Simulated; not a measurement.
# Nb2P2, PBE: a self-consistent calculation at fixed positions

Program: an electronic-structure code (development build), plane waves with its own PAW datasets. The cell is strained, with displaced atoms. It was generated, and needn't be a real material.

## Input

Lengths are in Å, energies in eV and positions fractional. Keys for the starting density, mixing and convergence are left out.

```yaml
crystal:
  lattice:
    - [-0.024981, 3.400303, -0.002861]
    - [3.429619, -0.024981, -0.009304]
    - [1.71824, 1.692556, -5.863553]
  atoms:
    - { symbol: Nb, position: [0.000562, 0.04679, 0.009033] }
    - { symbol: Nb, position: [0.763051, 0.275698, 0.482064] }
    - { symbol: P, position: [0.494382, 0.507801, 0.990289] }
    - { symbol: P, position: [0.277462, 0.779081, 0.481638] }
kpoints:
  mp_grid: { grid: [6, 6, 3], shift: [0.5, 0.0, 0.5] }
magnetization:
  spin_polarized: false
scf:
  occupations: { method: cold, width: 0.0422 }
  lower_state_search: "off"
hamiltonian:
  pseudopotentials: { kind: paw }
  xc: pbe
basis:
  ecutwfc: 420
```

## Result

- Free energy: -10616.9369 eV per cell, -2654.2342 eV per atom (its zero depends on the PAW datasets)
- Energy extrapolated to zero smearing: -10616.9369 eV per cell
- Valence electrons: 36
- k-points at the start of the run: 54
- Spin: not polarised

Electrons near each atom are the smooth valence density's integral over a sphere (radii in Å: Nb 1.40, P 1.39). The spheres may overlap, only waves up to 11 Å⁻¹ are summed, and the values aren't ionic charges.

| Atom | Electrons |
|---|---|
| Nb 1 | 11.59 |
| Nb 2 | 11.54 |
| P 3 | 5.01 |
| P 4 | 4.97 |

Long-wave Fourier components of the smooth valence density, as its integral over the cell times exp(-iG·r), in electrons:

| h k l | d, Å | Re | Im |
|---|---|---|---|
| 0 0 1 | 5.857 | 0.07 | -2.04 |
| 0 1 1 | 3.296 | 5.08 | 2.67 |
| 0 1 0 | 3.286 | 4.19 | -7.39 |
| 1 0 1 | 3.267 | 5.69 | -5.99 |
| 1 0 0 | 3.264 | 5.56 | 5.20 |
| 0 0 2 | 2.929 | 16.4 | 1.33 |
| 0 1 2 | 2.584 | 4.25 | -6.76 |
| 0 1 -1 | 2.570 | 5.41 | 2.99 |
| 1 0 2 | 2.566 | 3.59 | 3.45 |
| 1 0 -1 | 2.562 | 3.62 | -3.99 |
| 1 -1 0 | 2.432 | -0.19 | 1.13 |
| 1 1 1 | 2.397 | -0.25 | -0.81 |
| 1 -1 -1 | 2.248 | 10.1 | 1.33 |
| 1 -1 1 | 2.244 | 10.2 | 2.08 |

This state isn't known to be the ground state.
